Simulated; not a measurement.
# Au2S8Cu2, PBE: a self-consistent calculation at fixed positions

Program: an electronic-structure code (development build), plane waves with its own PAW datasets. The cell is a known structure type with other elements put in, then strained and with its atoms displaced. It was generated, and needn't be a real material.

## Input

Lengths are in Å, energies in eV and positions fractional. Keys for the starting density, mixing and convergence are left out.

```yaml
crystal:
  lattice:
    - [4.206451, -0.147638, -0.093622]
    - [-0.254623, 7.506607, -0.065091]
    - [-0.633591, -0.054585, 7.697321]
  atoms:
    - { symbol: Au, position: [0.49918, 0.003699, 0.996053] }
    - { symbol: Au, position: [0.498797, 0.503796, 0.000531] }
    - { symbol: S, position: [0.085871, 0.250756, 0.650496] }
    - { symbol: S, position: [0.903836, 0.746053, 0.362426] }
    - { symbol: S, position: [0.416803, 0.00533, 0.696784] }
    - { symbol: S, position: [0.583274, 0.481822, 0.311216] }
    - { symbol: S, position: [0.606322, 0.996325, 0.303073] }
    - { symbol: S, position: [0.430466, 0.502461, 0.691857] }
    - { symbol: Cu, position: [0.961194, 0.249488, 0.346359], spin: 1.0 }
    - { symbol: Cu, position: [0.030067, 0.755829, 0.655639], spin: 1.0 }
    - { symbol: S, position: [0.172131, 0.248076, 0.060414] }
    - { symbol: S, position: [0.834145, 0.74917, 0.938862] }
kpoints:
  mp_grid: { grid: [4, 3, 3], shift: [0.0, 0.0, 0.5] }
magnetization:
  spin_polarized: true
scf:
  occupations: { method: fermi_dirac }
hamiltonian:
  pseudopotentials: { kind: paw }
  xc: pbe
basis:
  ecutwfc: 420
```

## Result

- Free energy: -46764.7276 eV per cell, -3897.0606 eV per atom (its zero depends on the PAW datasets)
- Energy extrapolated to zero smearing: -46764.7143 eV per cell
- Valence electrons: 124
- k-points at the start of the run: 19
- Spin: collinear, with every site's spin moment under 0.01 μB

Electrons near each atom are the smooth valence density's integral over a sphere (radii in Å: Au 1.40, S 1.32, Cu 1.40). The spheres may overlap, only waves up to 11 Å⁻¹ are summed, and the values aren't ionic charges.

| Atom | Electrons |
|---|---|
| Au 1 | 17.97 |
| Au 2 | 18.05 |
| S 3 | 5.14 |
| S 4 | 5.17 |
| S 5 | 5.26 |
| S 6 | 5.24 |
| S 7 | 5.25 |
| S 8 | 5.22 |
| Cu 9 | 18.49 |
| Cu 10 | 18.48 |
| S 11 | 5.31 |
| S 12 | 5.31 |

Long-wave Fourier components of the smooth valence density, as its integral over the cell times exp(-iG·r), in electrons:

| h k l | d, Å | Re | Im |
|---|---|---|---|
| 0 0 1 | 7.680 | 10.5 | 0.81 |
| 0 1 0 | 7.492 | 0.65 | -0.56 |
| 0 1 -1 | 5.418 | 25.1 | -0.83 |
| 0 1 1 | 5.309 | -24.9 | 0.97 |
| 1 0 0 | 4.177 | -0.01 | 1.57 |
| 1 0 -1 | 3.843 | -54.4 | -1.09 |
| 0 0 2 | 3.840 | 8.90 | 1.01 |
| 1 -1 0 | 3.763 | 3.70 | -0.51 |
| 0 2 0 | 3.746 | -4.47 | 0.12 |
| 1 1 0 | 3.544 | -1.30 | 0.48 |
| 1 0 1 | 3.518 | -27.7 | -1.34 |
| 1 -1 -1 | 3.498 | -16.1 | -0.65 |
| 0 1 -2 | 3.446 | -19.1 | 0.28 |
| 0 2 -1 | 3.394 | 36.7 | -2.10 |

This state isn't known to be the ground state.
